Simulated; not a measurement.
# Li2Ru, PBE: a self-consistent calculation at fixed positions

Program: an electronic-structure code (development build), plane waves with its own PAW datasets. The cell is a known structure type with other elements put in, then strained and with its atoms displaced. It was generated, and needn't be a real material.

## Input

Lengths are in Å, energies in eV and positions fractional. Keys for the starting density, mixing and convergence are left out.

```yaml
crystal:
  lattice:
    - [4.132416, -0.050149, -0.029944]
    - [-2.109639, 3.732442, 0.068102]
    - [-0.018929, 0.038782, 2.517765]
  atoms:
    - { symbol: Li, position: [0.315484, 0.653943, 0.467242] }
    - { symbol: Li, position: [0.673526, 0.336889, 0.499638] }
    - { symbol: Ru, position: [0.023189, 0.979443, 0.001832] }
kpoints:
  mp_grid: { grid: [5, 5, 7], shift: [0.5, 0.0, 0.0] }
magnetization:
  spin_polarized: false
scf:
  occupations: { method: fermi_dirac }
  lower_state_search: "off"
hamiltonian:
  pseudopotentials: { kind: paw }
  xc: pbe
basis:
  ecutwfc: 420
```

## Result

- Free energy: -6287.2315 eV per cell, -2095.7438 eV per atom (its zero depends on the PAW datasets)
- Energy extrapolated to zero smearing: -6287.1828 eV per cell
- Valence electrons: 22
- k-points at the start of the run: 88
- Spin: not polarised

Electrons near each atom are the smooth valence density's integral over a sphere (radii in Å: Li 1.40, Ru 1.40). The spheres may overlap, only waves up to 11 Å⁻¹ are summed, and the values aren't ionic charges.

| Atom | Electrons |
|---|---|
| Li 1 | 3.11 |
| Li 2 | 3.10 |
| Ru 3 | 15.11 |

Long-wave Fourier components of the smooth valence density, as its integral over the cell times exp(-iG·r), in electrons:

| h k l | d, Å | Re | Im |
|---|---|---|---|
| 0 1 0 | 3.705 | 8.95 | 1.41 |
| 1 -1 0 | 3.645 | 8.60 | -3.09 |
| 1 0 0 | 3.573 | 9.16 | -1.69 |
| 0 0 1 | 2.517 | 4.68 | -0.44 |
| 1 -2 0 | 2.142 | 8.95 | -2.58 |
| 0 1 1 | 2.111 | 8.16 | 0.99 |
| 1 1 0 | 2.099 | 9.24 | 0.09 |
| 1 -1 -1 | 2.098 | 7.34 | -1.75 |
| 2 -1 0 | 2.066 | 8.55 | -2.37 |
| 1 0 1 | 2.059 | 6.99 | -0.81 |
| 1 0 -1 | 2.056 | 7.56 | -0.91 |
| 0 1 -1 | 2.054 | 7.33 | 0.74 |
| 1 -1 1 | 2.045 | 7.55 | -1.49 |
| 0 2 0 | 1.853 | 3.68 | 1.21 |

This state isn't known to be the ground state.
